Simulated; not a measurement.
# Ti4S12Ba4, a composed functional: a self-consistent calculation at fixed positions

Program: an electronic-structure code (development build), plane waves with its own PAW datasets. The cell is a crystal's, with a point defect. It was generated, and needn't be a real material.

## Input

Lengths are in Å, energies in eV and positions fractional. Keys for the starting density, mixing and convergence are left out.

```yaml
crystal:
  lattice:
    - [6.980801, 0.027808, -0.094114]
    - [-3.466319, 6.102879, -0.061047]
    - [-0.161538, -0.214255, 11.857638]
  atoms:
    - { symbol: Ti, position: [0.011317, 0.016147, 0.008166] }
    - { symbol: S, position: [0.002334, 0.005142, 0.494642] }
    - { symbol: Ti, position: [0.987274, 0.999404, 0.242503] }
    - { symbol: Ti, position: [0.009846, 0.003658, 0.745463] }
    - { symbol: S, position: [0.154268, 0.318654, 0.125252] }
    - { symbol: Ti, position: [0.166523, 0.337883, 0.628824] }
    - { symbol: S, position: [0.834625, 0.1601, 0.373452] }
    - { symbol: S, position: [0.842989, 0.162714, 0.874428] }
    - { symbol: S, position: [0.668039, 0.835355, 0.128253] }
    - { symbol: S, position: [0.664596, 0.830946, 0.631471] }
    - { symbol: S, position: [0.820823, 0.66522, 0.370078] }
    - { symbol: S, position: [0.833612, 0.675571, 0.882475] }
    - { symbol: S, position: [0.16236, 0.826822, 0.138455] }
    - { symbol: S, position: [0.166195, 0.832566, 0.62415] }
    - { symbol: S, position: [0.31972, 0.157228, 0.37363] }
    - { symbol: S, position: [0.34605, 0.174483, 0.875006] }
    - { symbol: Ba, position: [0.324556, 0.659493, 0.373541] }
    - { symbol: Ba, position: [0.343404, 0.673367, 0.87964] }
    - { symbol: Ba, position: [0.659639, 0.324816, 0.12388] }
    - { symbol: Ba, position: [0.670987, 0.346058, 0.617355] }
kpoints:
  mp_grid: { grid: [3, 3, 2], shift: [0.5, 0.0, 0.5] }
magnetization:
  spin_polarized: false
scf:
  occupations: { method: fermi_dirac }
  lower_state_search: "off"
hamiltonian:
  pseudopotentials: { kind: paw }
  xc: { exchange: r2scan, correlation: pbe }
basis:
  ecutwfc: 500
```

## Result

- Free energy: -44769.3853 eV per cell, -2238.4693 eV per atom (its zero depends on the PAW datasets)
- Energy extrapolated to zero smearing: -44769.2625 eV per cell
- Valence electrons: 160
- k-points at the start of the run: 9
- Spin: not polarised

Electrons near each atom are the smooth valence density's integral over a sphere (radii in Å: Ti 1.40, S 1.32, Ba 1.40). The spheres may overlap, only waves up to 11 Å⁻¹ are summed, and the values aren't ionic charges.

| Atom | Electrons |
|---|---|
| Ti 1 | 10.89 |
| S 2 | 5.19 |
| Ti 3 | 10.99 |
| Ti 4 | 10.91 |
| S 5 | 5.47 |
| Ti 6 | 10.70 |
| S 7 | 5.29 |
| S 8 | 5.35 |
| S 9 | 5.40 |
| S 10 | 5.27 |
| S 11 | 5.30 |
| S 12 | 5.32 |
| S 13 | 5.36 |
| S 14 | 5.28 |
| S 15 | 5.26 |
| S 16 | 5.31 |
| Ba 17 | 7.27 |
| Ba 18 | 7.27 |
| Ba 19 | 7.26 |
| Ba 20 | 7.30 |

Long-wave Fourier components of the smooth valence density, as the integral over the cell of the density times exp(-iG·r), in electrons:

| h k l | d, Å | Re | Im |
|---|---|---|---|
| 0 0 1 | 11.849 | 2.29 | 2.30 |
| 0 1 0 | 6.114 | 28.8 | -5.30 |
| 1 0 0 | 6.080 | 34.1 | -4.68 |
| 1 -1 0 | 6.042 | 35.0 | 5.81 |
| 0 0 2 | 5.924 | -6.36 | -7.28 |
| 0 1 -1 | 5.514 | 4.83 | 4.92 |
| 1 0 -1 | 5.502 | -1.01 | 2.48 |
| 1 -1 -1 | 5.395 | 6.70 | -3.88 |
| 1 -1 1 | 5.370 | 1.44 | -0.59 |
| 0 1 1 | 5.356 | 11.6 | -1.00 |
| 1 0 1 | 5.321 | 7.43 | 3.52 |
| 1 0 -2 | 4.333 | -6.58 | 4.92 |
| 0 1 -2 | 4.332 | 3.29 | -2.29 |
| 1 -1 -2 | 4.242 | -4.78 | 2.80 |

This state isn't known to be the ground state.
